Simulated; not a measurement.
# SnCs2I6, PBE: a self-consistent calculation at fixed positions

Program: an electronic-structure code (development build), plane waves with its own PAW datasets. The cell is strained, with displaced atoms. It was generated, and needn't be a real material.

## Input

Lengths are in Å, energies in eV and positions fractional. Keys for the starting density, mixing and convergence are left out.

```yaml
crystal:
  lattice:
    - [-0.014297, 5.865949, 5.880438]
    - [5.855085, -0.005292, 5.871433]
    - [5.841173, 5.843031, 0.008621]
  atoms:
    - { symbol: Sn, position: [0.041991, 0.021746, 0.991901] }
    - { symbol: Cs, position: [0.253752, 0.198008, 0.292256] }
    - { symbol: Cs, position: [0.779495, 0.766868, 0.735864] }
    - { symbol: I, position: [0.805054, 0.257235, 0.231817] }
    - { symbol: I, position: [0.278132, 0.722653, 0.202251] }
    - { symbol: I, position: [0.189394, 0.84078, 0.745362] }
    - { symbol: I, position: [0.764236, 0.255234, 0.764225] }
    - { symbol: I, position: [0.231867, 0.253588, 0.766528] }
    - { symbol: I, position: [0.767933, 0.787833, 0.244365] }
kpoints:
  mp_grid: { grid: [3, 3, 3], shift: [0.5, 0.5, 0.5] }
magnetization:
  spin_polarized: false
scf:
  occupations: { method: fermi_dirac }
  lower_state_search: "off"
hamiltonian:
  pseudopotentials: { kind: paw }
  xc: pbe
basis:
  ecutwfc: 420
```

## Result

- Free energy: -62449.6045 eV per cell, -6938.8449 eV per atom (its zero depends on the PAW datasets)
- Energy extrapolated to zero smearing: -62449.6013 eV per cell
- Valence electrons: 134
- k-points at the start of the run: 14
- Spin: not polarised

Electrons near each atom are the smooth valence density's integral over a sphere (radii in Å: Sn 1.40, Cs 1.40, I 1.40). The spheres may overlap, only waves up to 11 Å⁻¹ are summed, and the values aren't ionic charges.

| Atom | Electrons |
|---|---|
| Sn 1 | 12.42 |
| Cs 2 | 6.69 |
| Cs 3 | 6.68 |
| I 4 | 15.12 |
| I 5 | 15.14 |
| I 6 | 15.23 |
| I 7 | 15.12 |
| I 8 | 15.23 |
| I 9 | 15.10 |

Long-wave Fourier components of the smooth valence density, as its integral over the cell times exp(-iG·r), in electrons:

| h k l | d, Å | Re | Im |
|---|---|---|---|
| 1 0 0 | 6.786 | 25.8 | -2.71 |
| 0 1 0 | 6.772 | 22.7 | -4.35 |
| 1 1 1 | 6.764 | 20.2 | -3.82 |
| 0 0 1 | 6.751 | 18.9 | 1.46 |
| 1 1 0 | 5.872 | 27.1 | -11.2 |
| 1 0 1 | 5.857 | 26.6 | 2.23 |
| 0 1 1 | 5.855 | 28.0 | 5.27 |
| 2 1 1 | 4.153 | -8.76 | -5.96 |
| 1 -1 0 | 4.151 | 0.33 | -1.52 |
| 1 0 -1 | 4.146 | -5.41 | -8.67 |
| 1 2 1 | 4.146 | -3.36 | 17.8 |
| 0 1 -1 | 4.141 | -8.64 | -5.93 |
| 1 1 2 | 4.131 | -3.96 | -9.17 |
| 2 1 0 | 3.543 | 6.96 | -7.26 |

This state isn't known to be the ground state.
